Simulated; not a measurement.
# O6B2Cs2Li4, a composed functional: a self-consistent calculation at fixed positions

Program: an electronic-structure code (development build), plane waves with its own PAW datasets. The cell is a known structure type with other elements put in, at an estimated volume. It was generated, and needn't be a real material.

## Input

Lengths are in Å, energies in eV and positions fractional. Keys for the starting density, mixing and convergence are left out.

```yaml
crystal:
  lattice:
    - [5.981192, 0.0, 0.0]
    - [0.0, 5.535609, 0.0]
    - [0.0, 0.0, 5.348628]
  atoms:
    - { symbol: O, position: [0.25, 0.9556, 0.6512] }
    - { symbol: O, position: [0.25, 0.5444, 0.6512] }
    - { symbol: O, position: [0.75, 0.0444, 0.3488] }
    - { symbol: O, position: [0.75, 0.4556, 0.3488] }
    - { symbol: B, position: [0.25, 0.75, 0.7817] }
    - { symbol: B, position: [0.75, 0.25, 0.2183] }
    - { symbol: O, position: [0.25, 0.75, 0.0279] }
    - { symbol: O, position: [0.75, 0.25, 0.9721] }
    - { symbol: Cs, position: [0.75, 0.75, 0.8694] }
    - { symbol: Cs, position: [0.25, 0.25, 0.1306] }
    - { symbol: Li, position: [0.482, 0.75, 0.3581] }
    - { symbol: Li, position: [0.018, 0.75, 0.3581] }
    - { symbol: Li, position: [0.982, 0.25, 0.6419] }
    - { symbol: Li, position: [0.518, 0.25, 0.6419] }
kpoints:
  mp_grid: { grid: [3, 3, 4], shift: [0.5, 0.5, 0.5] }
magnetization:
  spin_polarized: false
scf:
  occupations: { method: fermi_dirac, width: 0.0429 }
  lower_state_search: "off"
hamiltonian:
  pseudopotentials: { kind: paw }
  xc: { exchange: { b88: 0.74, slater: 0.26 }, correlation: pbe }
basis:
  ecutwfc: 420
```

## Result

- Free energy: -15769.0744 eV per cell, -1126.3625 eV per atom (its zero depends on the PAW datasets)
- Energy extrapolated to zero smearing: -15769.0744 eV per cell
- Valence electrons: 72
- k-points at the start of the run: 8
- Spin: not polarised

Electrons near each atom are the smooth valence density's integral over a sphere (radii in Å: O 0.95, B 1.15, Cs 1.40, Li 1.40). The spheres may overlap, only waves up to 11 Å⁻¹ are summed, and the values aren't ionic charges.

| Atom | Electrons |
|---|---|
| O 1 | 5.86 |
| O 2 | 5.86 |
| O 3 | 5.86 |
| O 4 | 5.86 |
| B 5 | 6.08 |
| B 6 | 6.08 |
| O 7 | 5.90 |
| O 8 | 5.90 |
| Cs 9 | 6.76 |
| Cs 10 | 6.76 |
| Li 11 | 2.68 |
| Li 12 | 2.68 |
| Li 13 | 2.68 |
| Li 14 | 2.68 |

Long-wave Fourier components of the smooth valence density, as its integral over the cell times exp(-iG·r), in electrons:

| h k l | d, Å | Re | Im |
|---|---|---|---|
| 0 0 1 | 5.349 | 1.28 | 0.00 |
| 1 1 0 | 4.063 | 11.2 | 0.00 |
| 1 -1 0 | 4.063 | -11.2 | 0.00 |
| 1 0 1 | 3.987 | 10.9 | 0.00 |
| 1 0 -1 | 3.987 | -10.9 | 0.00 |
| 0 1 1 | 3.846 | -6.05 | 0.00 |
| 0 1 -1 | 3.846 | 6.05 | 0.00 |
| 1 1 1 | 3.235 | 1.64 | 0.00 |
| 1 1 -1 | 3.235 | 1.64 | 0.00 |
| 1 -1 1 | 3.235 | -1.64 | 0.00 |
| 1 -1 -1 | 3.235 | -1.64 | 0.00 |
| 2 0 0 | 2.991 | -28.8 | 0.00 |
| 0 2 0 | 2.768 | -7.91 | 0.00 |
| 0 0 2 | 2.674 | -1.03 | 0.00 |

This state isn't known to be the ground state.
